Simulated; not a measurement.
# Cu2CaS6HgCd, a composed functional: a self-consistent calculation at fixed positions

Program: an electronic-structure code (development build), plane waves with its own PAW datasets. The cell is a stack of two films. It was generated, and needn't be a real material.

## Input

Lengths are in Å, energies in eV and positions fractional. Keys for the starting density, mixing and convergence are left out.

```yaml
crystal:
  lattice:
    - [4.199529, -0.020387, -0.012586]
    - [-2.061606, -7.880087, 0.000477]
    - [-0.036485, 0.009008, 12.212966]
  atoms:
    - { symbol: Cu, position: [0.369861, 0.335977, 0.059232] }
    - { symbol: Cu, position: [0.994402, 0.464743, 0.175282] }
    - { symbol: Ca, position: [0.194726, 0.912535, 0.102719] }
    - { symbol: S, position: [0.637858, 0.640304, 0.149432] }
    - { symbol: S, position: [0.841298, 0.205126, 0.103904] }
    - { symbol: Hg, position: [0.610208, 0.533641, 0.344923] }
    - { symbol: S, position: [0.083665, 0.836343, 0.354822] }
    - { symbol: S, position: [0.384254, 0.578547, 0.54187] }
    - { symbol: S, position: [0.798565, 0.32362, 0.334768] }
    - { symbol: S, position: [0.911219, 0.613888, 0.899706] }
    - { symbol: Cd, position: [0.63984, 0.064862, 0.739764] }
kpoints:
  mp_grid: { grid: [5, 3, 2], shift: [0.0, 0.0, 0.0] }
magnetization:
  spin_polarized: false
scf:
  occupations: { method: methfessel_paxton, width: 0.0107 }
  lower_state_search: "off"
hamiltonian:
  pseudopotentials: { kind: paw }
  xc:
    exchange: { pbe: { weight: 1.0, kappa: 0.883, mu: 0.1249 } }
    correlation: pbesol
basis:
  ecutwfc: 420
```

## Result

- Free energy: -42136.6374 eV per cell, -3830.6034 eV per atom (its zero depends on the PAW datasets)
- Energy extrapolated to zero smearing: -42136.6373 eV per cell
- Valence electrons: 124
- k-points at the start of the run: 16
- Spin: not polarised

Electrons near each atom are the smooth valence density's integral over a sphere (radii in Å: Cu 1.40, Ca 1.40, S 1.32, Hg 1.40, Cd 1.40). The spheres may overlap, only waves up to 11 Å⁻¹ are summed, and the values aren't ionic charges.

| Atom | Electrons |
|---|---|
| Cu 1 | 18.30 |
| Cu 2 | 18.71 |
| Ca 3 | 8.26 |
| S 4 | 5.21 |
| S 5 | 5.29 |
| Hg 6 | 18.89 |
| S 7 | 4.90 |
| S 8 | 4.83 |
| S 9 | 5.51 |
| S 10 | 4.82 |
| Cd 11 | 18.52 |

Long-wave Fourier components of the smooth valence density, as its integral over the cell times exp(-iG·r), in electrons:

| h k l | d, Å | Re | Im |
|---|---|---|---|
| 0 0 1 | 12.213 | 21.7 | -38.3 |
| 0 1 0 | 7.890 | -30.8 | -13.5 |
| 0 1 -1 | 6.632 | -3.06 | -59.3 |
| 0 1 1 | 6.623 | -1.12 | 27.9 |
| 0 0 2 | 6.106 | -17.5 | -17.9 |
| 0 1 -2 | 4.832 | 8.68 | 2.40 |
| 0 1 2 | 4.826 | -23.0 | -3.48 |
| 0 0 3 | 4.071 | 4.72 | -37.1 |
| 1 0 0 | 4.068 | -9.65 | 11.6 |
| 1 -1 0 | 4.048 | -4.26 | -8.48 |
| 0 2 0 | 3.945 | 28.8 | 3.47 |
| 1 0 -1 | 3.867 | 15.2 | -0.56 |
| 1 0 1 | 3.852 | 2.08 | -28.0 |
| 1 -1 -1 | 3.849 | 15.4 | 9.26 |

This state isn't known to be the ground state.
